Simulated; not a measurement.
# S4Nb2Ca2, revPBE with spin-orbit coupling: a self-consistent calculation at fixed positions

Program: an electronic-structure code (development build), plane waves with its own PAW datasets. The cell is a known structure type with other elements put in, at an estimated volume. It was generated, and needn't be a real material.

## Input

Lengths are in Å, energies in eV and positions fractional. Keys for the starting density, mixing and convergence are left out.

```yaml
crystal:
  lattice:
    - [1.70603435, 2.95493672, 0.0]
    - [-1.70603435, 2.95493672, 0.0]
    - [0.0, 0.0, 14.71872926]
  atoms:
    - { symbol: S, position: [0.3333, 0.3334, 0.142] }
    - { symbol: S, position: [0.6666, 0.6667, 0.642] }
    - { symbol: S, position: [0.3333, 0.3334, 0.358] }
    - { symbol: S, position: [0.6667, 0.6667, 0.858] }
    - { symbol: Nb, position: [0.0, 0.0, 0.25], spin: 1, spin_axis: [0.0, 0.0, 1.0] }
    - { symbol: Nb, position: [0.0, 0.0, 0.75], spin: 1, spin_axis: [0.0, 0.0, 1.0] }
    - { symbol: Ca, position: [0.0, 0.0, 0.0] }
    - { symbol: Ca, position: [0.0, 0.0, 0.5] }
kpoints:
  mp_grid: { grid: [6, 6, 2], shift: [0.0, 0.0, 0.0] }
magnetization:
  noncollinear: true
  spin_orbit: true
scf:
  occupations: { method: fermi_dirac }
hamiltonian:
  pseudopotentials: { kind: paw_fr }
  xc: revpbe
basis:
  ecutwfc: 420
```

## Result

- Free energy: -16384.2639 eV per cell, -2048.0330 eV per atom (its zero depends on the PAW datasets)
- Energy extrapolated to zero smearing: -16384.1950 eV per cell
- Valence electrons: 70
- k-points at the start of the run: 42
- Spin: spinor wavefunctions
- Total spin moment of the cell: about (0.0, 0.0, 1.1) μB

Electrons near each atom are the smooth valence density's integral over a sphere (radii in Å: S 1.32, Nb 1.40, Ca 1.40). The spheres may overlap, only waves up to 11 Å⁻¹ are summed, and the values aren't ionic charges. The spin moments are the program's own, under a smooth weight round each atom that overlaps its neighbours', so an atom can show some of a neighbour's spin and they needn't add up to the total.

| Atom | Electrons | Spin moment (x, y, z), μB |
|---|---|---|
| S 1 | 5.53 | 0.00, 0.00, 0.01 |
| S 2 | 5.53 | 0.00, 0.00, 0.01 |
| S 3 | 5.53 | 0.00, 0.00, 0.01 |
| S 4 | 5.53 | 0.00, 0.00, 0.01 |
| Nb 5 | 11.38 | 0.00, 0.00, 0.08 |
| Nb 6 | 11.38 | 0.00, 0.00, 0.08 |
| Ca 7 | 8.61 | 0.00, 0.00, 0.14 |
| Ca 8 | 8.61 | 0.00, 0.00, 0.14 |

Long-wave Fourier components of the smooth valence density, as its integral over the cell times exp(-iG·r), in electrons:

| h k l | d, Å | Re | Im |
|---|---|---|---|
| 0 0 2 | 7.359 | -9.79 | 0.00 |
| 0 0 4 | 3.680 | 16.8 | 0.00 |
| 0 1 0 | 2.955 | 19.3 | 0.00 |
| 1 0 0 | 2.955 | 19.3 | 0.00 |
| 1 1 0 | 2.955 | 19.3 | 0.00 |
| 0 1 1 | 2.897 | -6.62 | 0.00 |
| 0 1 -1 | 2.897 | 6.62 | 0.00 |
| 1 0 1 | 2.897 | -6.62 | 0.00 |
| 1 0 -1 | 2.897 | 6.62 | 0.00 |
| 1 1 1 | 2.897 | 6.62 | 0.00 |
| 1 1 -1 | 2.897 | -6.62 | 0.00 |
| 0 1 2 | 2.742 | -0.77 | 0.00 |
| 0 1 -2 | 2.742 | -0.77 | 0.00 |
| 1 0 2 | 2.742 | -0.77 | 0.00 |

This state isn't known to be the ground state.
